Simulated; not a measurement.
# Tm2, PBE: a self-consistent calculation at fixed positions

Program: an electronic-structure code (development build), plane waves with its own PAW datasets. The cell matches entry 9010996 of the Crystallography Open Database, at 1.042 times its volume per atom.

## Input

Lengths are in Å, energies in eV and positions fractional. Keys for the starting density, mixing and convergence are left out.

```yaml
crystal:
  lattice:
    - [1.793427, 3.106302, 0.0]
    - [-1.793427, 3.106302, 0.0]
    - [0.0, 0.0, 5.632097]
  atoms:
    - { symbol: Tm, position: [0.33333, 0.33334, 0.25] }
    - { symbol: Tm, position: [0.66666, 0.66667, 0.75] }
kpoints:
  mp_grid: { grid: [6, 6, 3], shift: [0.0, 0.0, 0.5] }
magnetization:
  spin_polarized: false
scf:
  occupations: { method: fermi_dirac }
  lower_state_search: "off"
hamiltonian:
  pseudopotentials: { kind: paw }
  xc: pbe
basis:
  ecutwfc: 420
```

## Result

- Free energy: -25822.8633 eV per cell, -12911.4317 eV per atom (its zero depends on the PAW datasets)
- Energy extrapolated to zero smearing: -25822.5048 eV per cell
- Valence electrons: 46
- k-points at the start of the run: 14
- Spin: not polarised

Electrons near each atom are the smooth valence density's integral over a sphere (radii in Å: Tm 1.40). The spheres may overlap, only waves up to 11 Å⁻¹ are summed, and the values aren't ionic charges.

| Atom | Electrons |
|---|---|
| Tm 1 | 20.88 |
| Tm 2 | 20.88 |

Long-wave Fourier components of the smooth valence density, as its integral over the cell times exp(-iG·r), in electrons:

| h k l | d, Å | Re | Im |
|---|---|---|---|
| 0 1 0 | 3.106 | -16.0 | 0.00 |
| 1 0 0 | 3.106 | -16.0 | 0.00 |
| 1 1 0 | 3.106 | -16.0 | 0.00 |
| 0 0 2 | 2.816 | -30.3 | 0.00 |
| 1 0 1 | 2.720 | -25.8 | 0.00 |
| 1 0 -1 | 2.720 | 25.8 | 0.00 |
| 0 1 1 | 2.720 | -25.8 | 0.00 |
| 0 1 -1 | 2.720 | 25.8 | 0.00 |
| 1 1 1 | 2.720 | 25.8 | 0.00 |
| 1 1 -1 | 2.720 | -25.8 | 0.00 |
| 1 0 2 | 2.086 | 12.2 | 0.00 |
| 1 0 -2 | 2.086 | 12.2 | 0.00 |
| 0 1 2 | 2.086 | 12.2 | 0.00 |
| 0 1 -2 | 2.086 | 12.2 | 0.00 |

This state isn't known to be the ground state.
